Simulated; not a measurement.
# Bi3La, r2SCAN0: a self-consistent calculation at fixed positions

Program: an electronic-structure code (development build), plane waves with its own PAW datasets. The cell is a known structure type with other elements put in, then strained and with its atoms displaced. It was generated, and needn't be a real material.

## Input

Lengths are in Å, energies in eV and positions fractional. Keys for the starting density, mixing and convergence are left out.

```yaml
crystal:
  lattice:
    - [5.055545, 0.03157, 0.110231]
    - [0.03157, 4.897603, 0.090034]
    - [0.110231, 0.090034, 4.955524]
  atoms:
    - { symbol: Bi, position: [0.907484, 0.580838, 0.523478] }
    - { symbol: Bi, position: [0.42235, 0.940447, 0.507829] }
    - { symbol: Bi, position: [0.507931, 0.513271, 0.047739] }
    - { symbol: La, position: [0.037853, 0.981357, 0.966001] }
kpoints:
  mp_grid: { grid: [2, 3, 3], shift: [0, 0, 0] }
magnetization:
  spin_polarized: false
scf:
  occupations: { method: cold, width: 0.2322 }
hamiltonian:
  pseudopotentials: { kind: paw }
  xc: r2scan0
basis:
  ecutwfc: 500
```

## Result

The hybrid ran on the mesh above. Its free energy and density were then corrected to a 4×4×4 mesh, by adding the change that an r2SCAN run showed between the two meshes.

- Free energy: -43491.2695 eV per cell, -10872.8174 eV per atom (its zero depends on the PAW datasets)
- Valence electrons: 56
- k-points at the start of the run: 10
- Spin: not polarised

Electrons near each atom are the smooth valence density's integral over a sphere (radii in Å: Bi 1.40, La 1.40). The spheres may overlap, only waves up to 11 Å⁻¹ are summed, and the values aren't ionic charges.

| Atom | Electrons |
|---|---|
| Bi 1 | 12.96 |
| Bi 2 | 12.97 |
| Bi 3 | 12.90 |
| La 4 | 8.21 |

Long-wave Fourier components of the smooth valence density, as its integral over the cell times exp(-iG·r), in electrons:

| h k l | d, Å | Re | Im |
|---|---|---|---|
| 1 0 0 | 5.052 | -5.13 | -0.26 |
| 0 0 1 | 4.949 | -4.90 | 0.40 |
| 0 1 0 | 4.895 | -3.77 | 11.6 |
| 1 0 1 | 3.615 | -3.75 | 3.13 |
| 0 1 1 | 3.545 | -5.38 | -3.40 |
| 1 1 0 | 3.536 | -1.18 | -9.52 |
| 1 -1 0 | 3.495 | 0.34 | -10.7 |
| 1 0 -1 | 3.461 | -3.53 | -5.85 |
| 0 1 -1 | 3.419 | -3.81 | -9.21 |
| 1 1 1 | 2.957 | 24.0 | 2.19 |
| 1 -1 1 | 2.861 | 22.7 | 4.04 |
| 1 -1 -1 | 2.849 | 19.8 | 8.73 |
| 1 1 -1 | 2.803 | 22.0 | 7.39 |
| 2 0 0 | 2.526 | 14.9 | 9.31 |

This state isn't known to be the ground state.
